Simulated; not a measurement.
# Ge8Tb4Pt4, a composed functional: a self-consistent calculation at fixed positions

Program: an electronic-structure code (development build), plane waves with its own PAW datasets. The cell matches entry 1526081 of the Crystallography Open Database, at 0.967 times its volume per atom.

## Input

Lengths are in Å, energies in eV and positions fractional. Keys for the starting density, mixing and convergence are left out.

```yaml
crystal:
  lattice:
    - [-2.14276089, 8.06922025, 4.30974774]
    - [2.14276089, -8.06922025, 4.30974774]
    - [2.14276089, 8.06922025, -4.30974774]
  atoms:
    - { symbol: Ge, position: [0.5868, 0.0, 0.5868] }
    - { symbol: Ge, position: [0.4132, 0.0, 0.4132] }
    - { symbol: Ge, position: [0.6514, 0.8531, 0.7983] }
    - { symbol: Ge, position: [0.0548, 0.8531, 0.2017] }
    - { symbol: Ge, position: [0.3486, 0.1469, 0.2017] }
    - { symbol: Ge, position: [0.9452, 0.1469, 0.7983] }
    - { symbol: Tb, position: [0.248, 0.248, 0.0] }
    - { symbol: Tb, position: [0.752, 0.752, 0.0] }
    - { symbol: Pt, position: [0.4053, 0.7556, 0.6497] }
    - { symbol: Pt, position: [0.1059, 0.7556, 0.3503] }
    - { symbol: Pt, position: [0.5947, 0.2444, 0.3503] }
    - { symbol: Pt, position: [0.8941, 0.2444, 0.6497] }
    - { symbol: Ge, position: [0.0748, 0.5, 0.5748] }
    - { symbol: Ge, position: [0.9252, 0.5, 0.4252] }
    - { symbol: Tb, position: [0.6926, 0.5, 0.1926] }
    - { symbol: Tb, position: [0.3074, 0.5, 0.8074] }
kpoints:
  mp_grid: { grid: [3, 5, 4], shift: [0.5, 0.5, 0.5] }
magnetization:
  spin_polarized: false
scf:
  occupations: { method: fermi_dirac }
  lower_state_search: standard
hamiltonian:
  pseudopotentials: { kind: paw }
  xc: { exchange: r2scan, correlation: pbe }
basis:
  ecutwfc: 500
```

## Result

- Free energy: -124371.7097 eV per cell, -7773.2319 eV per atom (its zero depends on the PAW datasets)
- Energy extrapolated to zero smearing: -124371.5074 eV per cell
- Valence electrons: 260
- k-points at the start of the run: 30
- Spin: not polarised

Electrons near each atom are the smooth valence density's integral over a sphere (radii in Å: Ge 1.40, Tb 1.40, Pt 1.40). The spheres may overlap, only waves up to 11 Å⁻¹ are summed, and the values aren't ionic charges.

| Atom | Electrons |
|---|---|
| Ge 1 | 13.48 |
| Ge 2 | 13.48 |
| Ge 3 | 13.30 |
| Ge 4 | 13.30 |
| Ge 5 | 13.30 |
| Ge 6 | 13.30 |
| Tb 7 | 16.66 |
| Tb 8 | 16.66 |
| Pt 9 | 17.42 |
| Pt 10 | 17.42 |
| Pt 11 | 17.42 |
| Pt 12 | 17.42 |
| Ge 13 | 13.12 |
| Ge 14 | 13.12 |
| Tb 15 | 17.00 |
| Tb 16 | 17.00 |

Long-wave Fourier components of the smooth valence density, as its integral over the cell times exp(-iG·r), in electrons:

| h k l | d, Å | Re | Im |
|---|---|---|---|
| 1 -1 1 | 8.069 | -27.3 | 0.00 |
| 0 1 -1 | 7.603 | -2.83 | 0.00 |
| 1 0 0 | 7.603 | -2.83 | 0.00 |
| 1 -2 2 | 4.564 | 11.6 | 0.00 |
| 2 -1 1 | 4.564 | 11.6 | 0.00 |
| 1 1 -1 | 4.310 | -22.1 | 0.00 |
| 0 0 1 | 4.142 | -20.0 | 0.00 |
| 1 -1 0 | 4.142 | -20.0 | 0.00 |
| 2 -2 2 | 4.035 | -16.6 | 0.00 |
| 0 1 0 | 3.837 | 1.40 | 0.00 |
| 1 0 -1 | 3.837 | 1.40 | 0.00 |
| 0 2 -2 | 3.801 | 1.29 | 0.00 |
| 2 0 0 | 3.801 | 1.28 | 0.00 |
| 0 1 -2 | 3.466 | -4.39 | 0.00 |

This state isn't known to be the ground state.
